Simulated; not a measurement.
# KScO2, PBE: a self-consistent calculation at fixed positions

Program: an electronic-structure code (development build), plane waves with its own PAW datasets. The cell is a known structure type with other elements put in, at an estimated volume. It was generated, and needn't be a real material.

## Input

Lengths are in Å, energies in eV and positions fractional. Keys for the starting density, mixing and convergence are left out.

```yaml
crystal:
  lattice:
    - [3.445446, 0.0, 0.0]
    - [-1.722723, 2.983848, 0.0]
    - [0.0, -1.989228, 5.902019]
  atoms:
    - { symbol: K, position: [0.5, 0.0, 0.5] }
    - { symbol: Sc, position: [0.0, 0.0, 0.0] }
    - { symbol: O, position: [0.262, 0.524, 0.786] }
    - { symbol: O, position: [0.738, 0.476, 0.214] }
kpoints:
  mp_grid: { grid: [6, 6, 3], shift: [0.0, 0.0, 0.0] }
magnetization:
  spin_polarized: false
scf:
  occupations: { method: fermi_dirac }
  lower_state_search: "off"
hamiltonian:
  pseudopotentials: { kind: paw }
  xc: pbe
basis:
  ecutwfc: 420
```

## Result

- Free energy: -4813.5199 eV per cell, -1203.3800 eV per atom (its zero depends on the PAW datasets)
- Energy extrapolated to zero smearing: -4813.5199 eV per cell
- Valence electrons: 32
- k-points at the start of the run: 34
- Spin: not polarised

Electrons near each atom are the smooth valence density's integral over a sphere (radii in Å: K 1.40, Sc 1.40, O 0.95). The spheres may overlap, only waves up to 11 Å⁻¹ are summed, and the values aren't ionic charges.

| Atom | Electrons |
|---|---|
| K 1 | 7.98 |
| Sc 2 | 9.37 |
| O 3 | 5.59 |
| O 4 | 5.59 |

Long-wave Fourier components of the smooth valence density, as its integral over the cell times exp(-iG·r), in electrons:

| h k l | d, Å | Re | Im |
|---|---|---|---|
| 0 0 1 | 5.902 | 4.16 | 0.00 |
| 0 0 2 | 2.951 | 3.09 | 0.00 |
| 0 1 -1 | 2.942 | 0.43 | 0.00 |
| 1 0 0 | 2.942 | 0.43 | 0.00 |
| 1 -1 0 | 2.942 | 0.43 | 0.00 |
| 0 1 0 | 2.828 | 2.09 | 0.00 |
| 1 0 -1 | 2.828 | 2.09 | 0.00 |
| 1 -1 1 | 2.828 | 2.09 | 0.00 |
| 1 0 1 | 2.474 | 16.8 | 0.00 |
| 1 -1 -1 | 2.474 | 16.8 | 0.00 |
| 0 1 -2 | 2.474 | 16.8 | 0.00 |
| 0 1 1 | 2.282 | -1.49 | 0.00 |
| 1 0 -2 | 2.282 | -1.49 | 0.00 |
| 1 -1 2 | 2.282 | -1.49 | 0.00 |

This state isn't known to be the ground state.
